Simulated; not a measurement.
# VF6Zr, PBE: a self-consistent calculation at fixed positions

Program: an electronic-structure code (development build), plane waves with its own PAW datasets. The cell is a known structure type with other elements put in, at an estimated volume. It was generated, and needn't be a real material.

## Input

Lengths are in Å, energies in eV and positions fractional. Keys for the starting density, mixing and convergence are left out.

```yaml
crystal:
  lattice:
    - [0.0, 4.057092, 4.057092]
    - [4.057092, 0.0, 4.057092]
    - [4.057092, 4.057092, 0.0]
  atoms:
    - { symbol: V, position: [0.5, 0.5, 0.5] }
    - { symbol: F, position: [0.24318, 0.24318, 0.75682] }
    - { symbol: F, position: [0.75682, 0.75682, 0.24318] }
    - { symbol: F, position: [0.75682, 0.24318, 0.24318] }
    - { symbol: F, position: [0.24318, 0.75682, 0.75682] }
    - { symbol: F, position: [0.24318, 0.75682, 0.24318] }
    - { symbol: F, position: [0.75682, 0.24318, 0.75682] }
    - { symbol: Zr, position: [0.0, 0.0, 0.0] }
kpoints:
  mp_grid: { grid: [4, 4, 4], shift: [0.0, 0.0, 0.0] }
magnetization:
  spin_polarized: false
scf:
  occupations: { method: cold, width: 0.0127 }
  lower_state_search: "off"
hamiltonian:
  pseudopotentials: { kind: paw }
  xc: pbe
basis:
  ecutwfc: 420
```

## Result

- Free energy: -11954.1347 eV per cell, -1494.2668 eV per atom (its zero depends on the PAW datasets)
- Energy extrapolated to zero smearing: -11954.1346 eV per cell
- Valence electrons: 67
- k-points at the start of the run: 8
- Spin: not polarised

Electrons near each atom are the smooth valence density's integral over a sphere (radii in Å: V 1.40, F 0.96, Zr 1.40). The spheres may overlap, only waves up to 11 Å⁻¹ are summed, and the values aren't ionic charges.

| Atom | Electrons |
|---|---|
| V 1 | 12.12 |
| F 2 | 6.76 |
| F 3 | 6.76 |
| F 4 | 6.76 |
| F 5 | 6.76 |
| F 6 | 6.76 |
| F 7 | 6.76 |
| Zr 8 | 10.83 |

Long-wave Fourier components of the smooth valence density, as its integral over the cell times exp(-iG·r), in electrons:

| h k l | d, Å | Re | Im |
|---|---|---|---|
| 0 0 1 | 4.685 | -0.36 | 0.00 |
| 0 1 0 | 4.685 | -0.36 | 0.00 |
| 1 0 0 | 4.685 | -0.36 | 0.00 |
| 1 1 1 | 4.685 | -0.36 | 0.00 |
| 0 1 1 | 4.057 | 29.8 | 0.00 |
| 1 0 1 | 4.057 | 29.8 | 0.00 |
| 1 1 0 | 4.057 | 29.8 | 0.00 |
| 1 2 1 | 2.869 | 2.98 | 0.00 |
| 2 1 1 | 2.869 | 2.98 | 0.00 |
| 0 1 -1 | 2.869 | 2.98 | 0.00 |
| 1 0 -1 | 2.869 | 2.98 | 0.00 |
| 1 1 2 | 2.869 | 2.98 | 0.00 |
| 1 -1 0 | 2.869 | 2.98 | 0.00 |
| 0 1 2 | 2.446 | -2.98 | 0.00 |

This state isn't known to be the ground state.
